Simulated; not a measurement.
# Pr2Co2AlC, PBE: a self-consistent calculation at fixed positions

Program: an electronic-structure code (development build), plane waves with its own PAW datasets. The cell matches entry 7713550 of the Crystallography Open Database, at 1.030 times its volume per atom.

## Input

Lengths are in Å, energies in eV and positions fractional. Keys for the starting density, mixing and convergence are left out.

```yaml
crystal:
  lattice:
    - [-2.0849764, 3.08792629, 4.46585886]
    - [2.0849764, -3.08792629, 4.46585886]
    - [2.0849764, 3.08792629, -4.46585886]
  atoms:
    - { symbol: Pr, position: [0.19019, 0.69019, 0.5] }
    - { symbol: Pr, position: [0.80981, 0.30981, 0.5] }
    - { symbol: Co, position: [0.29263, 0.0, 0.29263] }
    - { symbol: Co, position: [0.70737, 0.0, 0.70737] }
    - { symbol: Al, position: [0.5, 0.5, 0.0] }
    - { symbol: C, position: [0.0, 0.0, 0.0] }
kpoints:
  mp_grid: { grid: [4, 5, 5], shift: [0.0, 0.0, 0.0] }
magnetization:
  spin_polarized: true
scf:
  occupations: { method: fermi_dirac }
hamiltonian:
  pseudopotentials: { kind: paw }
  xc: pbe
basis:
  ecutwfc: 420
```

## Result

- Free energy: -24911.9796 eV per cell, -4151.9966 eV per atom (its zero depends on the PAW datasets)
- Energy extrapolated to zero smearing: -24911.7564 eV per cell
- Valence electrons: 67
- k-points at the start of the run: 51
- Spin: collinear
- Total spin moment of the cell: about 4.5 μB

Electrons near each atom are the smooth valence density's integral over a sphere (radii in Å: Pr 1.40, Co 1.39, Al 1.40, C 1.06). The spheres may overlap, only waves up to 11 Å⁻¹ are summed, and the values aren't ionic charges. The spin moments are the program's own, from other spheres that don't overlap.

| Atom | Electrons | Spin moment, μB |
|---|---|---|
| Pr 1 | 10.44 | 2.05 |
| Pr 2 | 10.44 | 2.05 |
| Co 3 | 17.13 | -0.08 |
| Co 4 | 17.13 | -0.08 |
| Al 5 | 2.27 | 0.00 |
| C 6 | 3.90 | 0.00 |

Long-wave Fourier components of the smooth valence density, as its integral over the cell times exp(-iG·r), in electrons:

| h k l | d, Å | Re | Im |
|---|---|---|---|
| 0 1 -1 | 5.080 | 0.40 | 0.00 |
| 1 0 0 | 5.080 | 0.40 | 0.00 |
| 1 1 -1 | 4.466 | 21.8 | 0.00 |
| 0 1 0 | 3.778 | 24.3 | 0.00 |
| 1 0 -1 | 3.778 | 24.3 | 0.00 |
| 0 0 1 | 3.456 | -17.1 | 0.00 |
| 1 -1 0 | 3.456 | -17.1 | 0.00 |
| 1 -1 1 | 3.088 | -7.27 | 0.00 |
| 0 2 -1 | 2.733 | 3.27 | 0.00 |
| 1 1 0 | 2.733 | 3.27 | 0.00 |
| 1 1 -2 | 2.733 | 3.27 | 0.00 |
| 2 0 -1 | 2.733 | 3.27 | 0.00 |
| 1 2 -2 | 2.682 | -13.0 | 0.00 |
| 2 1 -1 | 2.682 | -13.0 | 0.00 |

This state isn't known to be the ground state. An open f shell has many self-consistent states, and a run often ends in a higher one.
